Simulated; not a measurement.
# F2, a composed functional: a self-consistent calculation at fixed positions

Program: an electronic-structure code (development build), plane waves with its own PAW datasets. The system is an isolated atom, molecule or cluster in a periodic box.

## Input

Lengths are in Å, energies in eV and positions fractional. Keys for the starting density, mixing and convergence are left out.

```yaml
crystal:
  lattice:
    - [12.207225, 0.0, 0.0]
    - [0.0, 10.958885, 0.0]
    - [0.0, 0.0, 12.02012]
  atoms:
    - { symbol: F, position: [0.511458, 0.065032, 0.666737] }
    - { symbol: F, position: [0.592172, 0.06673, 0.622403] }
kpoints:
  mp_grid: { grid: [1, 1, 1], shift: [0.0, 0.0, 0.0] }
magnetization:
  spin_polarized: false
scf:
  occupations: { method: fermi_dirac }
  lower_state_search: "off"
hamiltonian:
  pseudopotentials: { kind: paw }
  xc: { exchange: r2scan, correlation: pbe }
basis:
  ecutwfc: 500
```

## Result

- Free energy: -1611.1215 eV per cell, -805.5608 eV per atom (its zero depends on the PAW datasets)
- Energy extrapolated to zero smearing: -1611.1215 eV per cell
- Valence electrons: 14
- k-points at the start of the run: 1
- Spin: not polarised

Electrons near each atom are the smooth valence density's integral over a sphere (radii in Å: F 0.96). The spheres may overlap, only waves up to 11 Å⁻¹ are summed, and the values aren't ionic charges.

| Atom | Electrons |
|---|---|
| F 1 | 7.58 |
| F 2 | 7.58 |

Long-wave Fourier components of the smooth valence density, as its integral over the cell times exp(-iG·r), in electrons:

| h k l | d, Å | Re | Im |
|---|---|---|---|
| 1 0 0 | 12.207 | -12.6 | 4.26 |
| 0 0 1 | 12.020 | -8.37 | 10.7 |
| 0 1 0 | 10.959 | 12.5 | -5.51 |
| 1 0 1 | 8.565 | 4.43 | -12.7 |
| 1 0 -1 | 8.565 | 10.4 | 6.86 |
| 1 1 0 | 8.155 | -9.60 | 8.75 |
| 1 -1 0 | 8.155 | -13.0 | -1.15 |
| 0 1 1 | 8.098 | -3.28 | 12.9 |
| 0 1 -1 | 8.098 | -11.7 | -6.31 |
| 1 1 1 | 6.748 | -1.01 | -13.1 |
| 1 1 -1 | 6.748 | 12.0 | 2.04 |
| 1 -1 1 | 6.748 | 8.95 | -9.59 |
| 1 -1 -1 | 6.748 | 6.63 | 10.3 |
| 2 0 0 | 6.104 | 9.05 | -6.89 |

This state isn't known to be the ground state.
